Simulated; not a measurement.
# Ba2O6NaOs, PBE: a self-consistent calculation at fixed positions

Program: an electronic-structure code (development build), plane waves with its own PAW datasets. The cell is a slab in vacuum. It was generated, and needn't be a real material.

## Input

Lengths are in Å, energies in eV and positions fractional. Keys for the starting density, mixing and convergence are left out.

```yaml
crystal:
  lattice:
    - [5.809048, 0.0, 0.0]
    - [-2.838218, 5.115029, 0.0]
    - [0.0, 0.0, 13.521287]
  atoms:
    - { symbol: Ba, position: [0.565238, 0.463471, 0.307941] }
    - { symbol: Ba, position: [0.883749, 0.127573, 0.131434] }
    - { symbol: O, position: [0.07232, 0.933519, 0.300253] }
    - { symbol: O, position: [0.509452, 0.946325, 0.303849] }
    - { symbol: O, position: [0.354306, 0.618058, 0.148834] }
    - { symbol: O, position: [0.932021, 0.661811, 0.142633] }
    - { symbol: O, position: [0.353337, 0.093297, 0.141594] }
    - { symbol: O, position: [0.068095, 0.482235, 0.302065] }
    - { symbol: Na, position: [0.545402, 0.44236, 0.046405] }
    - { symbol: Os, position: [0.224416, 0.771856, 0.213526] }
kpoints:
  mp_grid: { grid: [4, 4, 1], shift: [0.0, 0.0, 0.0] }
magnetization:
  spin_polarized: false
scf:
  occupations: { method: gaussian, width: 0.0143 }
  lower_state_search: "off"
hamiltonian:
  pseudopotentials: { kind: paw }
  xc: pbe
basis:
  ecutwfc: 420
```

## Result

- Free energy: -28175.1833 eV per cell, -2817.5183 eV per atom (its zero depends on the PAW datasets)
- Energy extrapolated to zero smearing: -28175.1823 eV per cell
- Valence electrons: 81
- k-points at the start of the run: 10
- Spin: not polarised

Electrons near each atom are the smooth valence density's integral over a sphere (radii in Å: Ba 1.40, O 0.95, Na 1.40, Os 1.40). The spheres may overlap, only waves up to 11 Å⁻¹ are summed, and the values aren't ionic charges.

| Atom | Electrons |
|---|---|
| Ba 1 | 7.32 |
| Ba 2 | 7.34 |
| O 3 | 5.60 |
| O 4 | 5.61 |
| O 5 | 5.91 |
| O 6 | 5.79 |
| O 7 | 5.69 |
| O 8 | 5.62 |
| Na 9 | 8.38 |
| Os 10 | 16.71 |

Long-wave Fourier components of the smooth valence density, as the integral over the cell of the density times exp(-iG·r), in electrons:

| h k l | d, Å | Re | Im |
|---|---|---|---|
| 0 0 1 | 13.521 | 20.0 | -64.3 |
| 0 0 2 | 6.761 | -30.1 | -19.4 |
| 0 1 0 | 5.115 | -4.68 | 12.4 |
| 1 0 0 | 5.080 | -3.58 | -14.3 |
| 1 -1 0 | 5.023 | -8.20 | -10.6 |
| 0 1 1 | 4.784 | 9.40 | -0.02 |
| 0 1 -1 | 4.784 | -18.1 | -0.55 |
| 1 0 1 | 4.755 | -18.8 | -2.14 |
| 1 0 -1 | 4.755 | 11.0 | -0.49 |
| 1 -1 1 | 4.709 | -4.34 | 7.78 |
| 1 -1 -1 | 4.709 | 10.0 | -15.6 |
| 0 0 3 | 4.507 | -3.24 | 4.54 |
| 0 1 2 | 4.079 | -2.98 | -13.7 |
| 0 1 -2 | 4.079 | -9.43 | -15.7 |

This state isn't known to be the ground state.
